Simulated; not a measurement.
# O8Ho2P2, PBE: a self-consistent calculation at fixed positions

Program: an electronic-structure code (development build), plane waves with its own PAW datasets. The cell is a known structure type with other elements put in, at an estimated volume. It was generated, and needn't be a real material.

## Input

Lengths are in Å, energies in eV and positions fractional. Keys for the starting density, mixing and convergence are left out.

```yaml
crystal:
  lattice:
    - [-3.4449, 3.4449, 3.021442]
    - [3.4449, -3.4449, 3.021442]
    - [3.4449, 3.4449, -3.021442]
  atoms:
    - { symbol: O, position: [0.7228, 0.7836, 0.9392] }
    - { symbol: O, position: [0.7836, 0.3444, 0.0608] }
    - { symbol: O, position: [0.3444, 0.7836, 0.5608] }
    - { symbol: O, position: [0.7836, 0.7228, 0.4392] }
    - { symbol: O, position: [0.2772, 0.2164, 0.0608] }
    - { symbol: O, position: [0.2164, 0.2772, 0.5608] }
    - { symbol: O, position: [0.6556, 0.2164, 0.4392] }
    - { symbol: O, position: [0.2164, 0.6556, 0.9392] }
    - { symbol: Ho, position: [0.875, 0.125, 0.75] }
    - { symbol: Ho, position: [0.125, 0.875, 0.25] }
    - { symbol: P, position: [0.625, 0.375, 0.25] }
    - { symbol: P, position: [0.375, 0.625, 0.75] }
kpoints:
  mp_grid: { grid: [4, 4, 4], shift: [0.5, 0.5, 0.5] }
magnetization:
  spin_polarized: false
scf:
  occupations: { method: fermi_dirac, width: 0.1349 }
  lower_state_search: "off"
hamiltonian:
  pseudopotentials: { kind: paw }
  xc: pbe
basis:
  ecutwfc: 420
```

## Result

- Free energy: -28697.5220 eV per cell, -2391.4602 eV per atom (its zero depends on the PAW datasets)
- Energy extrapolated to zero smearing: -28696.4595 eV per cell
- Valence electrons: 100
- k-points at the start of the run: 11
- Spin: not polarised

Electrons near each atom are the smooth valence density's integral over a sphere (radii in Å: O 0.95, Ho 1.40, P 1.39). The spheres may overlap, only waves up to 11 Å⁻¹ are summed, and the values aren't ionic charges.

| Atom | Electrons |
|---|---|
| O 1 | 5.84 |
| O 2 | 5.84 |
| O 3 | 5.84 |
| O 4 | 5.84 |
| O 5 | 5.84 |
| O 6 | 5.84 |
| O 7 | 5.84 |
| O 8 | 5.84 |
| Ho 9 | 19.03 |
| Ho 10 | 19.03 |
| P 11 | 8.26 |
| P 12 | 8.26 |

Long-wave Fourier components of the smooth valence density, as its integral over the cell times exp(-iG·r), in electrons:

| h k l | d, Å | Re | Im |
|---|---|---|---|
| 0 1 0 | 4.543 | 16.2 | 0.00 |
| 0 1 -1 | 4.543 | -16.2 | 0.00 |
| 1 0 0 | 4.543 | 16.2 | 0.00 |
| 1 0 -1 | 4.543 | 16.2 | 0.00 |
| 1 -1 1 | 3.445 | -38.5 | 0.00 |
| 1 -1 -1 | 3.445 | 38.5 | 0.00 |
| 0 1 1 | 2.745 | 7.51 | 0.00 |
| 0 1 -2 | 2.745 | -7.51 | 0.00 |
| 1 0 1 | 2.745 | -7.51 | 0.00 |
| 1 0 -2 | 2.745 | -7.51 | 0.00 |
| 1 -2 0 | 2.745 | -7.51 | 0.00 |
| 1 -2 1 | 2.745 | -7.51 | 0.00 |
| 2 -1 0 | 2.745 | -7.51 | 0.00 |
| 2 -1 -1 | 2.745 | 7.51 | 0.00 |

This state isn't known to be the ground state.
